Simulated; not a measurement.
# NiCl2, r2SCAN0: a self-consistent calculation at fixed positions

Program: an electronic-structure code (development build), plane waves with its own PAW datasets. The cell is a known structure type with other elements put in, then strained and with its atoms displaced. It was generated, and needn't be a real material.

## Input

Lengths are in Å, energies in eV and positions fractional. Keys for the starting density, mixing and convergence are left out.

```yaml
crystal:
  lattice:
    - [3.56331, 0.005646, -0.00401]
    - [-1.776766, 3.093777, 0.014736]
    - [-1.786557, 1.053314, 5.795292]
  atoms:
    - { symbol: Ni, position: [0.993465, 0.983092, 0.000841], spin: 2.0 }
    - { symbol: Cl, position: [0.620317, 0.441738, 0.75739], spin: 0.0 }
    - { symbol: Cl, position: [0.352009, 0.576091, 0.211709], spin: 0.0 }
kpoints:
  mp_grid: { grid: [4, 4, 2], shift: [0, 0, 0] }
magnetization:
  spin_polarized: true
scf:
  occupations: { method: fermi_dirac, width: 0.0121 }
hamiltonian:
  pseudopotentials: { kind: paw }
  xc: r2scan0
basis:
  ecutwfc: 500
```

## Result

The hybrid ran on the mesh above. Its free energy and density were then corrected to a 6×6×3 mesh, by adding the change that an r2SCAN run showed between the two meshes.

- Free energy: -8013.4151 eV per cell, -2671.1384 eV per atom (its zero depends on the PAW datasets)
- Valence electrons: 32
- k-points at the start of the run: 20
- Spin: collinear
- Total spin moment of the cell: about 2.0 μB

Electrons near each atom are the smooth valence density's integral over a sphere (radii in Å: Ni 1.38, Cl 1.28). The spheres may overlap, only waves up to 11 Å⁻¹ are summed, and the values aren't ionic charges. The spin moments are the program's own, from other spheres that don't overlap.

| Atom | Electrons | Spin moment, μB |
|---|---|---|
| Ni 1 | 17.13 | 1.74 |
| Cl 2 | 6.27 | 0.12 |
| Cl 3 | 6.32 | 0.11 |

Long-wave Fourier components of the smooth valence density, as its integral over the cell times exp(-iG·r), in electrons:

| h k l | d, Å | Re | Im |
|---|---|---|---|
| 0 0 1 | 5.789 | 17.9 | 0.11 |
| 1 0 0 | 3.046 | 8.77 | 0.14 |
| 0 1 0 | 3.044 | 6.88 | 1.82 |
| 1 -1 -1 | 3.040 | 7.01 | -1.12 |
| 0 1 1 | 2.924 | 15.0 | 1.41 |
| 1 0 -1 | 2.912 | 17.5 | 0.57 |
| 1 -1 0 | 2.901 | 15.1 | -0.58 |
| 0 0 2 | 2.894 | 7.01 | -1.37 |
| 1 -1 -2 | 2.522 | 9.28 | -0.54 |
| 1 0 1 | 2.522 | 7.93 | -0.37 |
| 0 1 -1 | 2.511 | 9.36 | 1.82 |
| 0 1 2 | 2.321 | 15.8 | 1.69 |
| 1 0 -2 | 2.307 | 15.3 | 0.23 |
| 1 -1 1 | 2.299 | 15.6 | 0.15 |

This state isn't known to be the ground state.
